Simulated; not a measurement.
# S8SnMo6, PBE: a self-consistent calculation at fixed positions

Program: an electronic-structure code (development build), plane waves with its own PAW datasets. The cell is strained, with displaced atoms. It was generated, and needn't be a real material.

## Input

Lengths are in Å, energies in eV and positions fractional. Keys for the starting density, mixing and convergence are left out.

```yaml
crystal:
  lattice:
    - [6.455513, -0.070336, 0.041468]
    - [-0.036529, 6.702349, -0.042651]
    - [0.074906, -0.00832, 6.645584]
  atoms:
    - { symbol: S, position: [0.36492, 0.122344, 0.742109] }
    - { symbol: S, position: [0.743778, 0.369867, 0.13049] }
    - { symbol: S, position: [0.132898, 0.741262, 0.381378] }
    - { symbol: S, position: [0.612887, 0.869375, 0.263658] }
    - { symbol: S, position: [0.258617, 0.620781, 0.865557] }
    - { symbol: S, position: [0.865973, 0.259804, 0.631244] }
    - { symbol: S, position: [0.237038, 0.245672, 0.239533] }
    - { symbol: S, position: [0.746816, 0.757837, 0.754138] }
    - { symbol: Sn, position: [0.000954, 0.996066, 0.998967] }
    - { symbol: Mo, position: [0.233494, 0.420569, 0.553308] }
    - { symbol: Mo, position: [0.567554, 0.211906, 0.418977] }
    - { symbol: Mo, position: [0.429175, 0.563018, 0.215653] }
    - { symbol: Mo, position: [0.769459, 0.589091, 0.439737] }
    - { symbol: Mo, position: [0.454513, 0.777117, 0.591869] }
    - { symbol: Mo, position: [0.581119, 0.429604, 0.783466] }
kpoints:
  mp_grid: { grid: [3, 3, 3], shift: [0.0, 0.0, 0.5] }
magnetization:
  spin_polarized: false
scf:
  occupations: { method: fermi_dirac }
  lower_state_search: "off"
hamiltonian:
  pseudopotentials: { kind: paw }
  xc: pbe
basis:
  ecutwfc: 420
```

## Result

- Free energy: -42986.2194 eV per cell, -2865.7480 eV per atom (its zero depends on the PAW datasets)
- Energy extrapolated to zero smearing: -42986.0889 eV per cell
- Valence electrons: 146
- k-points at the start of the run: 14
- Spin: not polarised

Electrons near each atom are the smooth valence density's integral over a sphere (radii in Å: S 1.32, Sn 1.40, Mo 1.40). The spheres may overlap, only waves up to 11 Å⁻¹ are summed, and the values aren't ionic charges.

| Atom | Electrons |
|---|---|
| S 1 | 5.44 |
| S 2 | 5.47 |
| S 3 | 5.43 |
| S 4 | 5.56 |
| S 5 | 5.49 |
| S 6 | 5.49 |
| S 7 | 5.50 |
| S 8 | 5.70 |
| Sn 9 | 11.93 |
| Mo 10 | 12.85 |
| Mo 11 | 12.81 |
| Mo 12 | 12.86 |
| Mo 13 | 12.90 |
| Mo 14 | 13.06 |
| Mo 15 | 12.87 |

Long-wave Fourier components of the smooth valence density, as the integral over the cell of the density times exp(-iG·r), in electrons:

| h k l | d, Å | Re | Im |
|---|---|---|---|
| 0 1 0 | 6.702 | -26.6 | 0.56 |
| 0 0 1 | 6.645 | -27.1 | 0.70 |
| 1 0 0 | 6.454 | -30.0 | 1.70 |
| 0 1 -1 | 4.736 | 15.7 | -1.05 |
| 0 1 1 | 4.701 | 16.7 | -0.42 |
| 1 -1 0 | 4.687 | 17.7 | 0.95 |
| 1 0 1 | 4.671 | 18.6 | -1.67 |
| 1 1 0 | 4.612 | 17.7 | -0.62 |
| 1 0 -1 | 4.590 | 16.9 | -0.55 |
| 1 -1 1 | 3.863 | 14.5 | -1.40 |
| 1 1 1 | 3.802 | 26.4 | -0.36 |
| 1 -1 -1 | 3.798 | 14.0 | -0.97 |
| 1 1 -1 | 3.775 | 16.6 | -1.01 |
| 0 2 0 | 3.351 | 0.49 | -0.49 |

This state isn't known to be the ground state.
